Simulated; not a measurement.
# Nb2O6Li2, a composed functional: a self-consistent calculation at fixed positions

Program: an electronic-structure code (development build), plane waves with its own PAW datasets. The cell matches entry 1541937 of the Crystallography Open Database, at 1.034 times its volume per atom.

## Input

Lengths are in Å, energies in eV and positions fractional. Keys for the starting density, mixing and convergence are left out.

```yaml
crystal:
  lattice:
    - [2.62118526, 1.51334144, 4.67448581]
    - [-2.62118526, 1.51334144, 4.67448581]
    - [0.0, -3.02668288, 4.67448581]
  atoms:
    - { symbol: Nb, position: [0.0, 0.0, 0.0] }
    - { symbol: Nb, position: [0.5, 0.5, 0.5] }
    - { symbol: O, position: [0.1173, 0.3455, 0.7337] }
    - { symbol: O, position: [0.7337, 0.1173, 0.3455] }
    - { symbol: O, position: [0.3455, 0.7337, 0.1173] }
    - { symbol: O, position: [0.2337, 0.8455, 0.6173] }
    - { symbol: O, position: [0.8455, 0.6173, 0.2337] }
    - { symbol: O, position: [0.6173, 0.2337, 0.8455] }
    - { symbol: Li, position: [0.2758, 0.2758, 0.2758] }
    - { symbol: Li, position: [0.7758, 0.7758, 0.7758] }
kpoints:
  mp_grid: { grid: [4, 4, 4], shift: [0.5, 0.5, 0.5] }
magnetization:
  spin_polarized: false
scf:
  occupations: { method: fermi_dirac }
  lower_state_search: "off"
hamiltonian:
  pseudopotentials: { kind: paw }
  xc: { exchange: r2scan, correlation: pbe }
basis:
  ecutwfc: 500
```

## Result

- Free energy: -12960.4890 eV per cell, -1296.0489 eV per atom (its zero depends on the PAW datasets)
- Energy extrapolated to zero smearing: -12960.4890 eV per cell
- Valence electrons: 68
- k-points at the start of the run: 10
- Spin: not polarised

Electrons near each atom are the smooth valence density's integral over a sphere (radii in Å: Nb 1.40, O 0.95, Li 1.40). The spheres may overlap, only waves up to 11 Å⁻¹ are summed, and the values aren't ionic charges.

| Atom | Electrons |
|---|---|
| Nb 1 | 12.11 |
| Nb 2 | 12.11 |
| O 3 | 5.82 |
| O 4 | 5.82 |
| O 5 | 5.82 |
| O 6 | 5.82 |
| O 7 | 5.82 |
| O 8 | 5.82 |
| Li 9 | 2.93 |
| Li 10 | 2.93 |

Long-wave Fourier components of the smooth valence density, as its integral over the cell times exp(-iG·r), in electrons:

| h k l | d, Å | Re | Im |
|---|---|---|---|
| 0 1 1 | 3.811 | 17.4 | 2.24 |
| 1 0 1 | 3.811 | 17.4 | 2.24 |
| 1 1 0 | 3.811 | 17.4 | 2.24 |
| 1 1 2 | 2.775 | 11.0 | -4.30 |
| 1 2 1 | 2.775 | 11.0 | -4.30 |
| 2 1 1 | 2.775 | 11.0 | -4.30 |
| 0 1 -1 | 2.621 | 3.38 | 0.00 |
| 1 0 -1 | 2.621 | 3.38 | 0.00 |
| 1 -1 0 | 2.621 | 3.38 | 0.00 |
| 2 2 2 | 2.337 | -9.46 | -11.2 |
| 0 2 1 | 2.286 | -15.7 | -5.55 |
| 1 2 0 | 2.286 | 15.7 | 5.55 |
| 0 1 2 | 2.286 | 15.7 | 5.55 |
| 1 0 2 | 2.286 | -15.7 | -5.55 |

This state isn't known to be the ground state.
